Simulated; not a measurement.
# IPtO4Bi2, CAM-B3LYP: a self-consistent calculation at fixed positions

Program: an electronic-structure code (development build), plane waves with its own PAW datasets. The cell is a known structure type with other elements put in, at an estimated volume. It was generated, and needn't be a real material.

## Input

Lengths are in Å, energies in eV and positions fractional. Keys for the starting density, mixing and convergence are left out.

```yaml
crystal:
  lattice:
    - [3.78253, 0.0, 0.0]
    - [0.0, 3.78253, 0.0]
    - [0.0, 0.0, 9.306317]
  atoms:
    - { symbol: I, position: [0.0, 0.0, 0.5] }
    - { symbol: Pt, position: [0.0, 0.0, 0.0] }
    - { symbol: O, position: [0.5, 0.0, 0.862] }
    - { symbol: O, position: [0.0, 0.5, 0.862] }
    - { symbol: O, position: [0.5, 0.0, 0.138] }
    - { symbol: O, position: [0.0, 0.5, 0.138] }
    - { symbol: Bi, position: [0.5, 0.5, 0.7423] }
    - { symbol: Bi, position: [0.5, 0.5, 0.2577] }
kpoints:
  mp_grid: { grid: [3, 3, 1], shift: [0, 0, 0] }
magnetization:
  spin_polarized: false
scf:
  occupations: { method: cold, width: 0.1135 }
hamiltonian:
  pseudopotentials: { kind: paw }
  xc: cam_b3lyp
basis:
  ecutwfc: 420
```

## Result

The hybrid ran on the mesh above. Its free energy and density were then corrected to a 5×5×2 mesh, by adding the change that a BLYP run showed between the two meshes.

- Free energy: -47220.1534 eV per cell, -5902.5192 eV per atom (its zero depends on the PAW datasets)
- Valence electrons: 89
- k-points at the start of the run: 3
- Spin: not polarised

Electrons near each atom are the smooth valence density's integral over a sphere (radii in Å: I 1.40, Pt 1.40, O 0.95, Bi 1.40). The spheres may overlap, only waves up to 11 Å⁻¹ are summed, and the values aren't ionic charges.

| Atom | Electrons |
|---|---|
| I 1 | 15.22 |
| Pt 2 | 16.64 |
| O 3 | 5.68 |
| O 4 | 5.68 |
| O 5 | 5.68 |
| O 6 | 5.68 |
| Bi 7 | 12.80 |
| Bi 8 | 12.80 |

Long-wave Fourier components of the smooth valence density, as its integral over the cell times exp(-iG·r), in electrons:

| h k l | d, Å | Re | Im |
|---|---|---|---|
| 0 0 1 | 9.306 | 14.7 | 0.00 |
| 0 0 2 | 4.653 | 2.45 | 0.00 |
| 0 1 0 | 3.783 | 5.70 | 0.00 |
| 1 0 0 | 3.783 | 5.70 | 0.00 |
| 0 1 1 | 3.504 | 1.68 | 0.00 |
| 0 1 -1 | 3.504 | 1.68 | 0.00 |
| 1 0 1 | 3.504 | 1.68 | 0.00 |
| 1 0 -1 | 3.504 | 1.68 | 0.00 |
| 0 0 3 | 3.102 | -12.6 | 0.00 |
| 0 1 2 | 2.935 | 35.8 | 0.00 |
| 0 1 -2 | 2.935 | 35.8 | 0.00 |
| 1 0 2 | 2.935 | 35.8 | 0.00 |
| 1 0 -2 | 2.935 | 35.8 | 0.00 |
| 1 1 0 | 2.675 | 16.0 | 0.00 |

This state isn't known to be the ground state.
